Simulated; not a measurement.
# Si2ThMn2, PBE: a self-consistent calculation at fixed positions

Program: an electronic-structure code (development build), plane waves with its own PAW datasets. The cell is strained, with displaced atoms. It was generated, and needn't be a real material.

## Input

Lengths are in Å, energies in eV and positions fractional. Keys for the starting density, mixing and convergence are left out.

```yaml
crystal:
  lattice:
    - [0.004923, 4.013111, 0.017887]
    - [4.012285, 0.004923, 0.030804]
    - [1.968365, 1.985651, -5.166367]
  atoms:
    - { symbol: Si, position: [0.399455, 0.464218, 0.207014] }
    - { symbol: Si, position: [0.606947, 0.558833, 0.758027] }
    - { symbol: Th, position: [0.916392, 0.000715, 0.954498] }
    - { symbol: Mn, position: [0.708736, 0.225513, 0.49339] }
    - { symbol: Mn, position: [0.239262, 0.779473, 0.499817] }
kpoints:
  mp_grid: { grid: [5, 5, 4], shift: [0.5, 0.0, 0.5] }
magnetization:
  spin_polarized: false
scf:
  occupations: { method: fermi_dirac }
  lower_state_search: "off"
hamiltonian:
  pseudopotentials: { kind: paw }
  xc: pbe
basis:
  ecutwfc: 420
```

## Result

- Free energy: -22303.7319 eV per cell, -4460.7464 eV per atom (its zero depends on the PAW datasets)
- Energy extrapolated to zero smearing: -22303.6015 eV per cell
- Valence electrons: 50
- k-points at the start of the run: 50
- Spin: not polarised

Electrons near each atom are the smooth valence density's integral over a sphere (radii in Å: Si 1.40, Th 1.40, Mn 1.40). The spheres may overlap, only waves up to 11 Å⁻¹ are summed, and the values aren't ionic charges.

| Atom | Electrons |
|---|---|
| Si 1 | 3.76 |
| Si 2 | 3.94 |
| Th 3 | 8.73 |
| Mn 4 | 14.72 |
| Mn 5 | 14.70 |

Long-wave Fourier components of the smooth valence density, as its integral over the cell times exp(-iG·r), in electrons:

| h k l | d, Å | Re | Im |
|---|---|---|---|
| 0 0 1 | 5.190 | -17.8 | 1.82 |
| 0 1 0 | 3.762 | 6.15 | 0.19 |
| 1 0 0 | 3.754 | -0.25 | 2.61 |
| 1 0 1 | 3.732 | 3.91 | 4.40 |
| 0 1 1 | 3.723 | -0.60 | 1.49 |
| 1 1 1 | 2.841 | -15.1 | -0.79 |
| 1 -1 0 | 2.834 | -15.1 | -1.82 |
| 0 1 -1 | 2.640 | -0.01 | -0.71 |
| 1 0 -1 | 2.632 | 4.82 | 0.79 |
| 1 0 2 | 2.609 | -0.58 | 2.05 |
| 0 1 2 | 2.600 | 7.30 | 1.72 |
| 0 0 2 | 2.595 | 19.7 | 1.94 |
| 1 1 0 | 2.510 | 20.3 | 3.71 |
| 1 -1 1 | 2.492 | 20.0 | 5.39 |

This state isn't known to be the ground state.
